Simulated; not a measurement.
# Pd2YSi2, r2SCAN with spin-orbit coupling: a self-consistent calculation at fixed positions

Program: an electronic-structure code (development build), plane waves with its own PAW datasets. The cell is a known structure type with other elements put in, then strained and with its atoms displaced. It was generated, and needn't be a real material.

## Input

Lengths are in Å, energies in eV and positions fractional. Keys for the starting density, mixing and convergence are left out.

```yaml
crystal:
  lattice:
    - [-0.012616, 4.081268, -0.006293]
    - [4.11988, -0.012616, 0.01753]
    - [2.033005, 2.04173, -4.803449]
  atoms:
    - { symbol: Pd, position: [0.721564, 0.225987, 0.516032], spin: 1, spin_axis: [0.36295, 0.36451, -0.85756] }
    - { symbol: Pd, position: [0.223078, 0.749182, 0.523493], spin: 1, spin_axis: [0.36295, 0.36451, -0.85756] }
    - { symbol: "Y", position: [0.99844, 0.996686, 0.013135] }
    - { symbol: Si, position: [0.35842, 0.362491, 0.253372] }
    - { symbol: Si, position: [0.618836, 0.625485, 0.741547] }
kpoints:
  mp_grid: { grid: [5, 5, 4], shift: [0.0, 0.5, 0.5] }
magnetization:
  noncollinear: true
  spin_orbit: true
scf:
  occupations: { method: fermi_dirac }
hamiltonian:
  pseudopotentials: { kind: paw_fr }
  xc: r2scan
basis:
  ecutwfc: 500
```

## Result

- Free energy: -19094.2224 eV per cell, -3818.8445 eV per atom (its zero depends on the PAW datasets)
- Energy extrapolated to zero smearing: -19094.1938 eV per cell
- Valence electrons: 55
- k-points at the start of the run: 100
- Spin: spinor wavefunctions, with every site's spin moment under 0.01 μB

Electrons near each atom are the smooth valence density's integral over a sphere (radii in Å: Pd 1.40, Y 1.40, Si 1.40). The spheres may overlap, only waves up to 11 Å⁻¹ are summed, and the values aren't ionic charges.

| Atom | Electrons |
|---|---|
| Pd 1 | 17.81 |
| Pd 2 | 17.82 |
| Y 3 | 8.85 |
| Si 4 | 3.80 |
| Si 5 | 4.09 |

Long-wave Fourier components of the smooth valence density, as its integral over the cell times exp(-iG·r), in electrons:

| h k l | d, Å | Re | Im |
|---|---|---|---|
| 0 0 1 | 4.809 | -22.1 | 3.09 |
| 0 1 0 | 3.799 | 6.11 | 0.19 |
| 0 1 1 | 3.775 | 1.36 | -0.43 |
| 1 0 1 | 3.761 | 4.76 | -0.67 |
| 1 0 0 | 3.753 | 3.96 | -0.15 |
| 1 -1 0 | 2.908 | -15.7 | -2.18 |
| 1 1 1 | 2.890 | -15.5 | -2.90 |
| 0 1 -1 | 2.541 | 4.09 | 0.25 |
| 1 0 2 | 2.525 | 3.90 | -0.48 |
| 0 1 2 | 2.520 | 7.25 | -0.94 |
| 1 0 -1 | 2.517 | 4.60 | 0.31 |
| 1 -1 1 | 2.498 | 23.7 | -0.93 |
| 1 1 0 | 2.482 | 22.8 | 4.98 |
| 1 -1 -1 | 2.480 | 23.0 | 4.53 |

This state isn't known to be the ground state.
